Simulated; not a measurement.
# Dy4Ge4In2, PBE: a self-consistent calculation at fixed positions

Program: an electronic-structure code (development build), plane waves with its own PAW datasets. The cell is a known structure type with other elements put in, then strained and with its atoms displaced. It was generated, and needn't be a real material.

## Input

Lengths are in Å, energies in eV and positions fractional. Keys for the starting density, mixing and convergence are left out.

```yaml
crystal:
  lattice:
    - [7.498975, 0.03061, -0.001297]
    - [0.03061, 7.459679, 0.000923]
    - [-0.000793, 0.000565, 4.562598]
  atoms:
    - { symbol: Dy, position: [0.172184, 0.671448, 0.508455] }
    - { symbol: Dy, position: [0.319142, 0.177101, 0.499666] }
    - { symbol: Dy, position: [0.823011, 0.317626, 0.478361] }
    - { symbol: Dy, position: [0.672783, 0.816249, 0.508447] }
    - { symbol: Ge, position: [0.622482, 0.128567, 0.004365] }
    - { symbol: Ge, position: [0.872257, 0.630132, 0.000366] }
    - { symbol: Ge, position: [0.378825, 0.865489, 0.015455] }
    - { symbol: Ge, position: [0.127679, 0.377845, 0.004145] }
    - { symbol: In, position: [0.997866, 0.000451, 0.996072] }
    - { symbol: In, position: [0.490861, 0.498077, 0.986674] }
kpoints:
  mp_grid: { grid: [3, 3, 4], shift: [0.5, 0.5, 0.5] }
magnetization:
  spin_polarized: false
scf:
  occupations: { method: fermi_dirac }
  lower_state_search: "off"
hamiltonian:
  pseudopotentials: { kind: paw }
  xc: pbe
basis:
  ecutwfc: 420
```

## Result

- Free energy: -70789.6114 eV per cell, -7078.9611 eV per atom (its zero depends on the PAW datasets)
- Energy extrapolated to zero smearing: -70788.0247 eV per cell
- Valence electrons: 162
- k-points at the start of the run: 18
- Spin: not polarised

Electrons near each atom are the smooth valence density's integral over a sphere (radii in Å: Dy 1.40, Ge 1.40, In 1.40). The spheres may overlap, only waves up to 11 Å⁻¹ are summed, and the values aren't ionic charges.

| Atom | Electrons |
|---|---|
| Dy 1 | 17.85 |
| Dy 2 | 17.84 |
| Dy 3 | 17.83 |
| Dy 4 | 17.84 |
| Ge 5 | 12.89 |
| Ge 6 | 12.89 |
| Ge 7 | 12.88 |
| Ge 8 | 12.91 |
| In 9 | 11.42 |
| In 10 | 11.44 |

Long-wave Fourier components of the smooth valence density, as its integral over the cell times exp(-iG·r), in electrons:

| h k l | d, Å | Re | Im |
|---|---|---|---|
| 1 0 0 | 7.499 | -0.20 | -0.59 |
| 0 1 0 | 7.460 | -1.36 | 0.39 |
| 1 1 0 | 5.310 | -16.2 | 0.91 |
| 1 -1 0 | 5.267 | -15.1 | 1.97 |
| 0 0 1 | 4.563 | 3.19 | -1.21 |
| 1 0 -1 | 3.898 | -1.91 | 0.60 |
| 1 0 1 | 3.897 | 0.31 | -0.68 |
| 0 1 1 | 3.893 | -2.90 | 0.11 |
| 0 1 -1 | 3.892 | 2.87 | 1.08 |
| 2 0 0 | 3.749 | -16.5 | -0.16 |
| 0 2 0 | 3.730 | -20.3 | -1.88 |
| 1 1 -1 | 3.461 | 10.5 | 1.94 |
| 1 1 1 | 3.461 | 4.93 | 1.30 |
| 1 -1 -1 | 3.449 | 7.13 | -3.40 |

This state isn't known to be the ground state.
